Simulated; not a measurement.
# NbCrF6, r2SCAN: a self-consistent calculation at fixed positions

Program: an electronic-structure code (development build), plane waves with its own PAW datasets. The cell is strained, with displaced atoms. It was generated, and needn't be a real material.

## Input

Lengths are in Å, energies in eV and positions fractional. Keys for the starting density, mixing and convergence are left out.

```yaml
crystal:
  lattice:
    - [-0.004709, 5.708367, 0.095751]
    - [5.473146, -0.004709, 0.128766]
    - [2.635986, 2.778783, -4.097551]
  atoms:
    - { symbol: Nb, position: [0.986641, 0.000494, 0.998666] }
    - { symbol: Cr, position: [0.502127, 0.489641, 0.001838] }
    - { symbol: F, position: [0.244325, 0.249768, 0.992883] }
    - { symbol: F, position: [0.25799, 0.763124, 0.990771] }
    - { symbol: F, position: [0.748903, 0.76005, 0.011782] }
    - { symbol: F, position: [0.747246, 0.241528, 0.012514] }
    - { symbol: F, position: [0.228761, 0.200076, 0.564234] }
    - { symbol: F, position: [0.78249, 0.783963, 0.436452] }
kpoints:
  mp_grid: { grid: [4, 4, 4], shift: [0.0, 0.0, 0.5] }
magnetization:
  spin_polarized: true
scf:
  occupations: { method: cold, width: 0.1633 }
hamiltonian:
  pseudopotentials: { kind: paw }
  xc: r2scan
basis:
  ecutwfc: 500
```

## Result

- Free energy: -12810.9567 eV per cell, -1601.3696 eV per atom (its zero depends on the PAW datasets)
- Energy extrapolated to zero smearing: -12810.9602 eV per cell
- Valence electrons: 69
- k-points at the start of the run: 32
- Spin: collinear
- Total spin moment of the cell: about 3.0 μB

Electrons near each atom are the smooth valence density's integral over a sphere (radii in Å: Nb 1.40, Cr 1.40, F 0.96). The spheres may overlap, only waves up to 11 Å⁻¹ are summed, and the values aren't ionic charges. The spin moments are the program's own, from other spheres that don't overlap.

| Atom | Electrons | Spin moment, μB |
|---|---|---|
| Nb 1 | 12.60 | -0.39 |
| Cr 2 | 13.18 | 3.08 |
| F 3 | 6.80 | -0.01 |
| F 4 | 6.78 | -0.02 |
| F 5 | 6.85 | -0.04 |
| F 6 | 6.84 | -0.02 |
| F 7 | 6.81 | 0.03 |
| F 8 | 6.81 | 0.03 |

Long-wave Fourier components of the smooth valence density, as its integral over the cell times exp(-iG·r), in electrons:

| h k l | d, Å | Re | Im |
|---|---|---|---|
| 1 0 0 | 4.798 | -0.18 | 0.79 |
| 0 1 0 | 4.686 | 2.56 | -0.61 |
| 1 0 1 | 4.648 | 2.20 | 0.92 |
| 0 1 1 | 4.489 | 0.76 | -0.52 |
| 0 0 1 | 4.205 | 33.2 | -0.34 |
| 1 -1 0 | 3.954 | 31.1 | -0.50 |
| 1 1 1 | 3.942 | 31.3 | 1.11 |
| 1 1 0 | 2.962 | 5.84 | 0.64 |
| 1 -1 1 | 2.895 | 6.06 | 1.16 |
| 1 -1 -1 | 2.866 | 5.14 | 1.37 |
| 2 0 1 | 2.853 | 4.54 | 0.16 |
| 1 1 2 | 2.797 | 5.32 | 0.63 |
| 0 2 1 | 2.734 | 4.34 | 3.30 |
| 1 0 -1 | 2.551 | -9.56 | 0.63 |

This state isn't known to be the ground state.
